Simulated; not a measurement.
# O8Ti2Fe4, PBE +U: a self-consistent calculation at fixed positions

Program: an electronic-structure code (development build), plane waves with its own PAW datasets. The cell is a known structure type with other elements put in, at an estimated volume. It was generated, and needn't be a real material.

## Input

Lengths are in Å, energies in eV and positions fractional. Keys for the starting density, mixing and convergence are left out.

```yaml
crystal:
  lattice:
    - [0.0, 3.97354934, 3.97354934]
    - [3.97354934, 0.0, 3.97354934]
    - [3.97354934, 3.97354934, 0.0]
  atoms:
    - { symbol: O, position: [0.375, 0.375, 0.375], spin: 0.0 }
    - { symbol: O, position: [0.375, 0.875, 0.875], spin: 0.0 }
    - { symbol: O, position: [0.375, 0.375, 0.875], spin: 0.0 }
    - { symbol: O, position: [0.875, 0.375, 0.875], spin: 0.0 }
    - { symbol: O, position: [0.875, 0.375, 0.375], spin: 0.0 }
    - { symbol: O, position: [0.875, 0.875, 0.875], spin: 0.0 }
    - { symbol: O, position: [0.375, 0.875, 0.375], spin: 0.0 }
    - { symbol: O, position: [0.875, 0.875, 0.375], spin: 0.0 }
    - { symbol: Ti, position: [0.0, 0.0, 0.0], spin: 1.0 }
    - { symbol: Ti, position: [0.25, 0.25, 0.25], spin: -1.0 }
    - { symbol: Fe, position: [0.625, 0.625, 0.625], spin: 4.0 }
    - { symbol: Fe, position: [0.125, 0.625, 0.625], spin: -4.0 }
    - { symbol: Fe, position: [0.625, 0.625, 0.125], spin: 4.0 }
    - { symbol: Fe, position: [0.625, 0.125, 0.625], spin: -4.0 }
kpoints:
  mp_grid: { grid: [4, 4, 4], shift: [0.0, 0.0, 0.0] }
magnetization:
  spin_polarized: true
scf:
  occupations: { method: fermi_dirac, width: 0.0234 }
hamiltonian:
  pseudopotentials: { kind: paw }
  xc: pbe
  hubbard:
    projectors: atomic
    sites:
      - { species: Fe, l: d, u_eff: 1.81 }
      - { species: Ti, l: d, u_eff: 3.47 }
total_charge: 2
basis:
  ecutwfc: 420
```

## Result

- Free energy: -27480.3552 eV per cell, -1962.8825 eV per atom (its zero depends on the PAW datasets)
- Energy extrapolated to zero smearing: -27480.3498 eV per cell
- Valence electrons: 134
- k-points at the start of the run: 18
- Spin: collinear
- Total spin moment of the cell: about 0.0 μB

Electrons near each atom are the smooth valence density's integral over a sphere (radii in Å: O 0.95, Ti 1.40, Fe 1.40). The spheres may overlap, only waves up to 11 Å⁻¹ are summed, and the values aren't ionic charges. The spin moments are the program's own, from other spheres that don't overlap.

| Atom | Electrons | Spin moment, μB |
|---|---|---|
| O 1 | 5.89 | -0.05 |
| O 2 | 5.89 | 0.05 |
| O 3 | 5.89 | -0.05 |
| O 4 | 5.89 | 0.05 |
| O 5 | 5.89 | 0.05 |
| O 6 | 5.89 | -0.05 |
| O 7 | 5.89 | 0.05 |
| O 8 | 5.89 | -0.05 |
| Ti 9 | 13.57 | 0.00 |
| Ti 10 | 13.57 | 0.00 |
| Fe 11 | 16.14 | 3.57 |
| Fe 12 | 16.14 | -3.57 |
| Fe 13 | 16.14 | 3.57 |
| Fe 14 | 16.14 | -3.57 |

Long-wave Fourier components of the smooth valence density, as its integral over the cell times exp(-iG·r), in electrons:

| h k l | d, Å | Re | Im |
|---|---|---|---|
| 0 0 1 | 4.588 | -9.70 | 9.70 |
| 0 1 0 | 4.588 | -9.70 | 9.70 |
| 1 0 0 | 4.588 | -9.70 | 9.70 |
| 1 1 1 | 4.588 | -9.70 | -9.70 |
| 1 2 1 | 2.810 | 13.7 | 0.00 |
| 2 1 1 | 2.810 | 13.7 | 0.00 |
| 0 1 -1 | 2.810 | 13.7 | 0.00 |
| 1 0 -1 | 2.810 | 13.7 | 0.00 |
| 1 1 2 | 2.810 | 13.7 | 0.00 |
| 1 -1 0 | 2.810 | 13.7 | 0.00 |
| 1 1 -1 | 2.396 | 19.8 | -19.8 |
| 1 2 0 | 2.396 | 19.8 | 19.8 |
| 1 2 2 | 2.396 | 19.8 | -19.8 |
| 2 1 0 | 2.396 | 19.8 | 19.8 |

This state isn't known to be the ground state.
